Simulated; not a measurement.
# S4Al2Cd, PBE: a self-consistent calculation at fixed positions

Program: an electronic-structure code (development build), plane waves with its own PAW datasets. The cell is a crystal's, with a point defect. It was generated, and needn't be a real material.

## Input

Lengths are in Å, energies in eV and positions fractional. Keys for the starting density, mixing and convergence are left out.

```yaml
crystal:
  lattice:
    - [0.129909, 5.486934, -0.023757]
    - [5.621445, 0.129909, -0.067592]
    - [2.938361, 2.830453, -5.149726]
  atoms:
    - { symbol: S, position: [0.388358, 0.375291, 0.740095] }
    - { symbol: S, position: [0.637403, 0.095046, 0.269637] }
    - { symbol: Al, position: [0.903974, 0.880276, 0.753656] }
    - { symbol: S, position: [0.140584, 0.607172, 0.257009] }
    - { symbol: Cd, position: [0.497922, 0.509422, 0.007331] }
    - { symbol: Al, position: [0.762684, 0.244782, 0.492678] }
    - { symbol: S, position: [0.965892, 0.96087, 0.037577] }
kpoints:
  mp_grid: { grid: [4, 4, 4], shift: [0.0, 0.5, 0.0] }
magnetization:
  spin_polarized: false
scf:
  occupations: { method: fermi_dirac }
  lower_state_search: "off"
hamiltonian:
  pseudopotentials: { kind: paw }
  xc: pbe
basis:
  ecutwfc: 420
```

## Result

- Free energy: -12936.0461 eV per cell, -1848.0066 eV per atom (its zero depends on the PAW datasets)
- Energy extrapolated to zero smearing: -12935.9904 eV per cell
- Valence electrons: 50
- k-points at the start of the run: 32
- Spin: not polarised

Electrons near each atom are the smooth valence density's integral over a sphere (radii in Å: S 1.32, Al 1.40, Cd 1.40). The spheres may overlap, only waves up to 11 Å⁻¹ are summed, and the values aren't ionic charges.

| Atom | Electrons |
|---|---|
| S 1 | 5.27 |
| S 2 | 5.40 |
| Al 3 | 2.19 |
| S 4 | 5.51 |
| Cd 5 | 19.13 |
| Al 6 | 2.33 |
| S 7 | 5.41 |

Long-wave Fourier components of the smooth valence density, as its integral over the cell times exp(-iG·r), in electrons:

| h k l | d, Å | Re | Im |
|---|---|---|---|
| 0 0 1 | 5.103 | 18.7 | -4.60 |
| 0 1 1 | 4.971 | -10.3 | 1.63 |
| 0 1 0 | 4.871 | -14.5 | -1.27 |
| 1 0 1 | 4.845 | -10.3 | -3.18 |
| 1 0 0 | 4.814 | -14.7 | 0.24 |
| 1 1 1 | 4.018 | 20.6 | -0.47 |
| 1 -1 0 | 3.834 | 15.5 | 2.51 |
| 1 1 2 | 3.192 | 16.6 | -11.2 |
| 1 1 0 | 3.122 | 16.7 | 9.33 |
| 1 -1 -1 | 3.082 | 15.5 | -6.90 |
| 1 -1 1 | 3.050 | 18.4 | 7.79 |
| 0 1 2 | 2.941 | -9.37 | 3.00 |
| 1 0 2 | 2.901 | -9.60 | 2.22 |
| 1 0 -1 | 2.881 | -11.8 | 1.40 |

This state isn't known to be the ground state.
